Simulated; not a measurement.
# Ti2H4ReO3La, r2SCAN: a self-consistent calculation at fixed positions

Program: an electronic-structure code (development build), plane waves with its own PAW datasets. The cell is a stack of two films. It was generated, and needn't be a real material.

## Input

Lengths are in Å, energies in eV and positions fractional. Keys for the starting density, mixing and convergence are left out.

```yaml
crystal:
  lattice:
    - [3.515261, -0.019119, 0.004263]
    - [-0.821979, 6.249015, 0.02135]
    - [0.006322, 0.018824, 5.355707]
  atoms:
    - { symbol: Ti, position: [0.015491, 0.785678, 0.16316] }
    - { symbol: Ti, position: [0.365325, 0.41087, 0.363542] }
    - { symbol: H, position: [0.271079, 0.308987, 0.011133] }
    - { symbol: H, position: [0.613757, 0.94398, 0.235568] }
    - { symbol: H, position: [0.419084, 0.625346, 0.096616] }
    - { symbol: H, position: [0.796461, 0.272476, 0.343098] }
    - { symbol: Re, position: [0.75779, 0.260843, 0.592267] }
    - { symbol: O, position: [0.769485, 0.531107, 0.829272] }
    - { symbol: O, position: [0.260838, 0.266131, 0.584221] }
    - { symbol: O, position: [0.725507, 0.995621, 0.833913] }
    - { symbol: La, position: [0.223499, 0.743553, 0.573279] }
kpoints:
  mp_grid: { grid: [5, 3, 4], shift: [0.0, 0.5, 0.5] }
magnetization:
  spin_polarized: false
scf:
  occupations: { method: cold, width: 0.1085 }
  lower_state_search: "off"
hamiltonian:
  pseudopotentials: { kind: paw }
  xc: r2scan
basis:
  ecutwfc: 500
```

## Result

- Free energy: -23913.3808 eV per cell, -2173.9437 eV per atom (its zero depends on the PAW datasets)
- Energy extrapolated to zero smearing: -23913.3773 eV per cell
- Valence electrons: 72
- k-points at the start of the run: 30
- Spin: not polarised

Electrons near each atom are the smooth valence density's integral over a sphere (radii in Å: Ti 1.40, H 0.66, Re 1.40, O 0.95, La 1.40). The spheres may overlap, only waves up to 11 Å⁻¹ are summed, and the values aren't ionic charges.

| Atom | Electrons |
|---|---|
| Ti 1 | 11.05 |
| Ti 2 | 13.53 |
| H 3 | 0.58 |
| H 4 | 0.64 |
| H 5 | 0.67 |
| H 6 | 1.08 |
| Re 7 | 15.55 |
| O 8 | 5.61 |
| O 9 | 6.55 |
| O 10 | 5.58 |
| La 11 | 8.64 |

Long-wave Fourier components of the smooth valence density, as its integral over the cell times exp(-iG·r), in electrons:

| h k l | d, Å | Re | Im |
|---|---|---|---|
| 0 1 0 | 6.244 | -8.56 | -4.87 |
| 0 0 1 | 5.356 | -16.5 | 4.00 |
| 0 1 1 | 4.080 | 15.2 | 18.9 |
| 0 1 -1 | 4.051 | -1.37 | 12.8 |
| 1 0 0 | 3.483 | 2.33 | 2.57 |
| 1 -1 0 | 3.234 | -0.88 | -4.36 |
| 0 2 0 | 3.122 | -12.7 | 10.8 |
| 1 0 1 | 2.924 | -6.77 | 4.94 |
| 1 0 -1 | 2.915 | 17.2 | 7.95 |
| 1 1 0 | 2.880 | 8.37 | 14.6 |
| 1 -1 -1 | 2.769 | 5.89 | 5.17 |
| 1 -1 1 | 2.768 | -0.01 | -11.9 |
| 0 2 1 | 2.706 | 19.2 | -2.07 |
| 0 2 -1 | 2.689 | 3.66 | -7.58 |

This state isn't known to be the ground state.
